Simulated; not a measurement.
# Tm2H2Cl2, LDA: a self-consistent calculation at fixed positions

Program: an electronic-structure code (development build), plane waves with its own PAW datasets. The cell is a known structure type with other elements put in, then strained and with its atoms displaced. It was generated, and needn't be a real material.

## Input

Lengths are in Å, energies in eV and positions fractional. Keys for the starting density, mixing and convergence are left out.

```yaml
crystal:
  lattice:
    - [3.929379, -0.043654, -0.006483]
    - [-0.043654, 4.18197, -0.020655]
    - [-0.01111, -0.035396, 6.816739]
  atoms:
    - { symbol: Tm, position: [0.003259, 0.472351, 0.156711] }
    - { symbol: Tm, position: [0.491166, 0.016237, 0.832509] }
    - { symbol: H, position: [0.007333, 0.004639, 0.985749] }
    - { symbol: H, position: [0.490427, 0.49411, 0.99539] }
    - { symbol: Cl, position: [0.005873, 0.499195, 0.689405] }
    - { symbol: Cl, position: [0.490419, 0.018466, 0.30783] }
kpoints:
  mp_grid: { grid: [5, 4, 3], shift: [0.5, 0.0, 0.0] }
magnetization:
  spin_polarized: false
scf:
  occupations: { method: fermi_dirac }
  lower_state_search: "off"
hamiltonian:
  pseudopotentials: { kind: paw }
  xc: lda
basis:
  ecutwfc: 420
```

## Result

- Free energy: -27492.0589 eV per cell, -4582.0098 eV per atom (its zero depends on the PAW datasets)
- Energy extrapolated to zero smearing: -27491.7071 eV per cell
- Valence electrons: 62
- k-points at the start of the run: 31
- Spin: not polarised

Electrons near each atom are the smooth valence density's integral over a sphere (radii in Å: Tm 1.40, H 0.66, Cl 1.28). The spheres may overlap, only waves up to 11 Å⁻¹ are summed, and the values aren't ionic charges.

| Atom | Electrons |
|---|---|
| Tm 1 | 20.88 |
| Tm 2 | 20.88 |
| H 3 | 0.67 |
| H 4 | 0.67 |
| Cl 5 | 6.19 |
| Cl 6 | 6.18 |

Long-wave Fourier components of the smooth valence density, as its integral over the cell times exp(-iG·r), in electrons:

| h k l | d, Å | Re | Im |
|---|---|---|---|
| 0 0 1 | 6.816 | 19.5 | 0.82 |
| 0 1 0 | 4.181 | 0.15 | -5.77 |
| 1 0 0 | 3.929 | 0.03 | -1.93 |
| 0 1 -1 | 3.580 | 0.60 | -23.6 |
| 0 1 1 | 3.548 | -2.23 | 18.7 |
| 1 0 -1 | 3.409 | 0.47 | 20.4 |
| 0 0 2 | 3.408 | -19.5 | -0.94 |
| 1 0 1 | 3.399 | 1.36 | -21.6 |
| 1 -1 0 | 2.894 | -35.6 | 0.13 |
| 1 1 0 | 2.833 | -35.4 | -1.33 |
| 1 -1 1 | 2.668 | -8.00 | 0.03 |
| 1 -1 -1 | 2.660 | -15.6 | 1.11 |
| 0 1 -2 | 2.655 | -1.06 | -28.1 |
| 0 1 2 | 2.629 | -2.72 | 31.8 |

This state isn't known to be the ground state.
